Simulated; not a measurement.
# Si4Lu4Pt4, PBE: a self-consistent calculation at fixed positions

Program: an electronic-structure code (development build), plane waves with its own PAW datasets. The cell is a known structure type with other elements put in, at an estimated volume. It was generated, and needn't be a real material.

## Input

Lengths are in Å, energies in eV and positions fractional. Keys for the starting density, mixing and convergence are left out.

```yaml
crystal:
  lattice:
    - [6.750008, 0.0, 0.0]
    - [0.0, 4.00218, 0.0]
    - [0.0, 0.0, 7.736381]
  atoms:
    - { symbol: Si, position: [0.7573, 0.25, 0.6223] }
    - { symbol: Si, position: [0.7427, 0.75, 0.1223] }
    - { symbol: Si, position: [0.2573, 0.25, 0.8777] }
    - { symbol: Si, position: [0.2427, 0.75, 0.3777] }
    - { symbol: Lu, position: [0.0257, 0.25, 0.1779] }
    - { symbol: Lu, position: [0.4743, 0.75, 0.6779] }
    - { symbol: Lu, position: [0.5257, 0.25, 0.3221] }
    - { symbol: Lu, position: [0.9743, 0.75, 0.8221] }
    - { symbol: Pt, position: [0.1448, 0.25, 0.5631] }
    - { symbol: Pt, position: [0.3552, 0.75, 0.0631] }
    - { symbol: Pt, position: [0.6448, 0.25, 0.9369] }
    - { symbol: Pt, position: [0.8552, 0.75, 0.4369] }
kpoints:
  mp_grid: { grid: [3, 5, 3], shift: [0.5, 0.5, 0.0] }
magnetization:
  spin_polarized: false
scf:
  occupations: { method: cold, width: 0.0206 }
  lower_state_search: "off"
hamiltonian:
  pseudopotentials: { kind: paw }
  xc: pbe
basis:
  ecutwfc: 420
```

## Result

- Free energy: -111577.9563 eV per cell, -9298.1630 eV per atom (its zero depends on the PAW datasets)
- Energy extrapolated to zero smearing: -111577.9559 eV per cell
- Valence electrons: 188
- k-points at the start of the run: 12
- Spin: not polarised

Electrons near each atom are the smooth valence density's integral over a sphere (radii in Å: Si 1.40, Lu 1.40, Pt 1.40). The spheres may overlap, only waves up to 11 Å⁻¹ are summed, and the values aren't ionic charges.

| Atom | Electrons |
|---|---|
| Si 1 | 3.66 |
| Si 2 | 3.66 |
| Si 3 | 3.66 |
| Si 4 | 3.66 |
| Lu 5 | 23.02 |
| Lu 6 | 23.02 |
| Lu 7 | 23.02 |
| Lu 8 | 23.02 |
| Pt 9 | 17.11 |
| Pt 10 | 17.11 |
| Pt 11 | 17.11 |
| Pt 12 | 17.11 |

Long-wave Fourier components of the smooth valence density, as its integral over the cell times exp(-iG·r), in electrons:

| h k l | d, Å | Re | Im |
|---|---|---|---|
| 1 0 1 | 5.086 | 2.97 | 0.00 |
| 1 0 -1 | 5.086 | 2.97 | 0.00 |
| 0 0 2 | 3.868 | -11.0 | 0.00 |
| 0 1 1 | 3.555 | -43.8 | 0.00 |
| 0 1 -1 | 3.555 | 43.8 | 0.00 |
| 2 0 0 | 3.375 | 51.9 | 0.00 |
| 1 0 2 | 3.356 | -30.4 | 0.00 |
| 1 0 -2 | 3.356 | 30.4 | 0.00 |
| 1 1 1 | 3.145 | 24.5 | 0.00 |
| 1 1 -1 | 3.145 | 24.5 | 0.00 |
| 1 -1 1 | 3.145 | -24.5 | 0.00 |
| 1 -1 -1 | 3.145 | -24.5 | 0.00 |
| 2 0 1 | 3.094 | -3.51 | 0.00 |
| 2 0 -1 | 3.094 | 3.51 | 0.00 |

This state isn't known to be the ground state.
